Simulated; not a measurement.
# Mn2Sc2O4, r2SCAN: a self-consistent calculation at fixed positions

Program: an electronic-structure code (development build), plane waves with its own PAW datasets. The cell is a known structure type with other elements put in, at an estimated volume. It was generated, and needn't be a real material.

## Input

Lengths are in Å, energies in eV and positions fractional. Keys for the starting density, mixing and convergence are left out.

```yaml
crystal:
  lattice:
    - [1.6230045, 2.81112301, 0.0]
    - [-1.6230045, 2.81112301, 0.0]
    - [0.0, 0.0, 11.50677029]
  atoms:
    - { symbol: Mn, position: [0.3333, 0.3334, 0.25], spin: 4.5 }
    - { symbol: Mn, position: [0.6666, 0.6667, 0.75], spin: -4.5 }
    - { symbol: Sc, position: [0.0, 0.0, 0.0], spin: 0.0 }
    - { symbol: Sc, position: [0.0, 0.0, 0.5], spin: 0.0 }
    - { symbol: O, position: [0.3333, 0.3334, 0.0895], spin: 0.0 }
    - { symbol: O, position: [0.6666, 0.6667, 0.5895], spin: 0.0 }
    - { symbol: O, position: [0.3333, 0.3334, 0.4105], spin: 0.0 }
    - { symbol: O, position: [0.6667, 0.6667, 0.9105], spin: 0.0 }
kpoints:
  mp_grid: { grid: [6, 6, 2], shift: [0.0, 0.0, 0.0] }
magnetization:
  spin_polarized: true
scf:
  occupations: { method: gaussian, width: 0.0475 }
hamiltonian:
  pseudopotentials: { kind: paw }
  xc: r2scan
basis:
  ecutwfc: 500
```

## Result

- Free energy: -14375.3385 eV per cell, -1796.9173 eV per atom (its zero depends on the PAW datasets)
- Energy extrapolated to zero smearing: -14375.3385 eV per cell
- Valence electrons: 76
- k-points at the start of the run: 40
- Spin: collinear
- Total spin moment of the cell: about 0.0 μB

Electrons near each atom are the smooth valence density's integral over a sphere (radii in Å: Mn 1.40, Sc 1.40, O 0.95). The spheres may overlap, only waves up to 11 Å⁻¹ are summed, and the values aren't ionic charges. The spin moments are the program's own, from other spheres that don't overlap.

| Atom | Electrons | Spin moment, μB |
|---|---|---|
| Mn 1 | 14.71 | 3.29 |
| Mn 2 | 14.71 | -3.29 |
| Sc 3 | 9.91 | 0.00 |
| Sc 4 | 9.90 | 0.00 |
| O 5 | 5.82 | 0.01 |
| O 6 | 5.82 | -0.01 |
| O 7 | 5.82 | 0.01 |
| O 8 | 5.82 | -0.01 |

Long-wave Fourier components of the smooth valence density, as its integral over the cell times exp(-iG·r), in electrons:

| h k l | d, Å | Re | Im |
|---|---|---|---|
| 0 0 2 | 5.753 | 1.14 | 0.00 |
| 0 0 4 | 2.877 | 21.4 | 0.00 |
| 0 1 0 | 2.811 | -6.65 | 0.00 |
| 1 0 0 | 2.811 | -6.64 | 0.00 |
| 1 1 0 | 2.811 | -6.64 | 0.00 |
| 0 1 1 | 2.731 | -24.7 | 0.01 |
| 0 1 -1 | 2.731 | 24.7 | -0.01 |
| 1 0 1 | 2.731 | -24.7 | -0.01 |
| 1 0 -1 | 2.731 | 24.7 | 0.01 |
| 1 1 1 | 2.731 | 24.7 | 0.00 |
| 1 1 -1 | 2.731 | -24.7 | 0.00 |
| 0 1 2 | 2.526 | 16.4 | 0.00 |
| 0 1 -2 | 2.526 | 16.4 | 0.00 |
| 1 0 2 | 2.526 | 16.4 | 0.00 |

This state isn't known to be the ground state.
